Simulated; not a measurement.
# Ag2S3SeCr2, PBE: a self-consistent calculation at fixed positions

Program: an electronic-structure code (development build), plane waves with its own PAW datasets. The cell is a crystal's, with a point defect. It was generated, and needn't be a real material.

## Input

Lengths are in Å, energies in eV and positions fractional. Keys for the starting density, mixing and convergence are left out.

```yaml
crystal:
  lattice:
    - [5.302643, 3.262988, -0.047083]
    - [-1.731731, 3.200952, -0.067643]
    - [1.787712, 0.946091, 6.728044]
  atoms:
    - { symbol: Ag, position: [0.009914, 0.949879, 0.962344] }
    - { symbol: Ag, position: [0.536887, 0.492725, 0.991126] }
    - { symbol: S, position: [0.305476, 0.527921, 0.438601] }
    - { symbol: S, position: [0.854145, 0.000673, 0.424452] }
    - { symbol: Se, position: [0.25344, 0.496271, 0.778861] }
    - { symbol: S, position: [0.770399, 0.977873, 0.767616] }
    - { symbol: Cr, position: [0.116012, 0.979721, 0.557881] }
    - { symbol: Cr, position: [0.622416, 0.478215, 0.543799] }
kpoints:
  mp_grid: { grid: [3, 5, 3], shift: [0.0, 0.0, 0.5] }
magnetization:
  spin_polarized: false
scf:
  occupations: { method: fermi_dirac }
  lower_state_search: "off"
hamiltonian:
  pseudopotentials: { kind: paw }
  xc: pbe
basis:
  ecutwfc: 420
```

## Result

- Free energy: -30108.5611 eV per cell, -3763.5701 eV per atom (its zero depends on the PAW datasets)
- Energy extrapolated to zero smearing: -30108.4455 eV per cell
- Valence electrons: 100
- k-points at the start of the run: 23
- Spin: not polarised

Electrons near each atom are the smooth valence density's integral over a sphere (radii in Å: Ag 1.40, S 1.32, Se 1.40, Cr 1.40). The spheres may overlap, only waves up to 11 Å⁻¹ are summed, and the values aren't ionic charges.

| Atom | Electrons |
|---|---|
| Ag 1 | 18.31 |
| Ag 2 | 18.00 |
| S 3 | 5.80 |
| S 4 | 5.69 |
| Se 5 | 15.47 |
| S 6 | 5.64 |
| Cr 7 | 14.31 |
| Cr 8 | 13.57 |

Long-wave Fourier components of the smooth valence density, as its integral over the cell times exp(-iG·r), in electrons:

| h k l | d, Å | Re | Im |
|---|---|---|---|
| 0 0 1 | 6.740 | 3.95 | 28.1 |
| 1 0 0 | 5.965 | 2.37 | -6.98 |
| 1 0 1 | 5.263 | 8.60 | 4.36 |
| 1 0 -1 | 3.949 | -10.3 | -2.29 |
| 0 1 0 | 3.632 | -9.32 | 4.45 |
| 0 0 2 | 3.370 | 31.8 | 5.37 |
| 1 0 2 | 3.368 | 1.25 | 14.8 |
| 0 1 -1 | 3.249 | -1.48 | 8.55 |
| 1 1 0 | 3.194 | 44.8 | 8.51 |
| 0 1 1 | 3.148 | -3.38 | -2.50 |
| 2 0 1 | 3.066 | 30.0 | -1.16 |
| 1 1 1 | 3.028 | -1.72 | 16.5 |
| 1 -1 0 | 3.017 | 39.1 | -4.69 |
| 2 0 0 | 2.982 | 9.17 | -20.6 |

This state isn't known to be the ground state.
